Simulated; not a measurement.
# TbNi2In2, PBE: a self-consistent calculation at fixed positions

Program: an electronic-structure code (development build), plane waves with its own PAW datasets. The cell is a known structure type with other elements put in, then strained and with its atoms displaced. It was generated, and needn't be a real material.

## Input

Lengths are in Å, energies in eV and positions fractional. Keys for the starting density, mixing and convergence are left out.

```yaml
crystal:
  lattice:
    - [-0.023807, 4.538722, -0.07276]
    - [4.464232, -0.023807, -0.041976]
    - [2.26844, 2.341055, -5.115114]
  atoms:
    - { symbol: Tb, position: [0.009924, 0.985559, 0.069224] }
    - { symbol: Ni, position: [0.748091, 0.203155, 0.499841] }
    - { symbol: Ni, position: [0.225228, 0.737914, 0.559211] }
    - { symbol: In, position: [0.380145, 0.323662, 0.269887] }
    - { symbol: In, position: [0.595537, 0.654287, 0.774675] }
kpoints:
  mp_grid: { grid: [5, 5, 4], shift: [0.0, 0.0, 0.5] }
magnetization:
  spin_polarized: false
scf:
  occupations: { method: fermi_dirac }
  lower_state_search: "off"
hamiltonian:
  pseudopotentials: { kind: paw }
  xc: pbe
basis:
  ecutwfc: 420
```

## Result

- Free energy: -32813.7485 eV per cell, -6562.7497 eV per atom (its zero depends on the PAW datasets)
- Energy extrapolated to zero smearing: -32813.2757 eV per cell
- Valence electrons: 81
- k-points at the start of the run: 50
- Spin: not polarised

Electrons near each atom are the smooth valence density's integral over a sphere (radii in Å: Tb 1.40, Ni 1.38, In 1.40). The spheres may overlap, only waves up to 11 Å⁻¹ are summed, and the values aren't ionic charges.

| Atom | Electrons |
|---|---|
| Tb 1 | 16.78 |
| Ni 2 | 17.65 |
| Ni 3 | 17.55 |
| In 4 | 11.79 |
| In 5 | 11.84 |

Long-wave Fourier components of the smooth valence density, as its integral over the cell times exp(-iG·r), in electrons:

| h k l | d, Å | Re | Im |
|---|---|---|---|
| 0 0 1 | 5.055 | -17.0 | -0.71 |
| 1 0 1 | 4.191 | 3.89 | -6.43 |
| 0 1 1 | 4.112 | -12.2 | -3.62 |
| 1 0 0 | 4.089 | 1.59 | -1.84 |
| 0 1 0 | 4.055 | 7.77 | 1.22 |
| 1 -1 0 | 3.199 | -0.54 | 1.06 |
| 1 1 1 | 3.164 | -0.46 | -6.98 |
| 1 0 2 | 2.749 | 9.36 | -8.67 |
| 1 1 2 | 2.727 | 33.2 | -10.7 |
| 1 -1 1 | 2.715 | 29.1 | -12.7 |
| 0 1 2 | 2.715 | 25.9 | -11.1 |
| 1 -1 -1 | 2.692 | 39.1 | 5.69 |
| 0 1 -1 | 2.665 | 22.2 | 8.39 |
| 1 0 -1 | 2.664 | 11.6 | 3.87 |

This state isn't known to be the ground state.
